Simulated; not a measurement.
# Al2F2Mg, r2SCAN: a self-consistent calculation at fixed positions

Program: an electronic-structure code (development build), plane waves with its own PAW datasets. The cell is a known structure type with other elements put in, then strained and with its atoms displaced. It was generated, and needn't be a real material.

## Input

Lengths are in Å, energies in eV and positions fractional. Keys for the starting density, mixing and convergence are left out.

```yaml
crystal:
  lattice:
    - [3.611968, -0.014062, 0.04384]
    - [-1.818161, 3.0517, -0.028562]
    - [0.075516, -0.013211, 5.777824]
  atoms:
    - { symbol: Al, position: [0.384218, 0.654651, 0.416177] }
    - { symbol: Al, position: [0.640868, 0.253591, 0.596554] }
    - { symbol: F, position: [0.280484, 0.708355, 0.726718] }
    - { symbol: F, position: [0.58792, 0.255986, 0.254685] }
    - { symbol: Mg, position: [0.064272, 0.054566, 0.971809] }
kpoints:
  mp_grid: { grid: [6, 6, 3], shift: [0.0, 0.5, 0.5] }
magnetization:
  spin_polarized: false
scf:
  occupations: { method: gaussian, width: 0.0429 }
  lower_state_search: "off"
hamiltonian:
  pseudopotentials: { kind: paw }
  xc: r2scan
basis:
  ecutwfc: 500
```

## Result

- Free energy: -4620.7638 eV per cell, -924.1528 eV per atom (its zero depends on the PAW datasets)
- Energy extrapolated to zero smearing: -4620.7631 eV per cell
- Valence electrons: 30
- k-points at the start of the run: 54
- Spin: not polarised

Electrons near each atom are the smooth valence density's integral over a sphere (radii in Å: Al 1.40, F 0.96, Mg 1.40). The spheres may overlap, only waves up to 11 Å⁻¹ are summed, and the values aren't ionic charges.

| Atom | Electrons |
|---|---|
| Al 1 | 2.93 |
| Al 2 | 3.08 |
| F 3 | 6.88 |
| F 4 | 6.79 |
| Mg 5 | 8.83 |

Long-wave Fourier components of the smooth valence density, as its integral over the cell times exp(-iG·r), in electrons:

| h k l | d, Å | Re | Im |
|---|---|---|---|
| 0 0 1 | 5.776 | 4.16 | 1.63 |
| 1 -1 0 | 3.117 | -0.86 | -2.63 |
| 1 0 0 | 3.095 | 0.05 | -5.12 |
| 0 1 0 | 3.045 | 4.68 | -2.76 |
| 0 0 2 | 2.888 | -3.26 | 1.16 |
| 1 -1 1 | 2.771 | 1.19 | -1.65 |
| 1 0 1 | 2.751 | 14.6 | 2.37 |
| 1 -1 -1 | 2.716 | 13.7 | 0.06 |
| 1 0 -1 | 2.707 | -1.31 | -6.41 |
| 0 1 -1 | 2.698 | 15.8 | -2.82 |
| 0 1 1 | 2.689 | -2.83 | -2.71 |
| 1 -1 2 | 2.144 | 12.5 | 4.67 |
| 1 0 2 | 2.132 | 8.98 | 1.72 |
| 0 1 -2 | 2.100 | 4.24 | -3.86 |

This state isn't known to be the ground state.
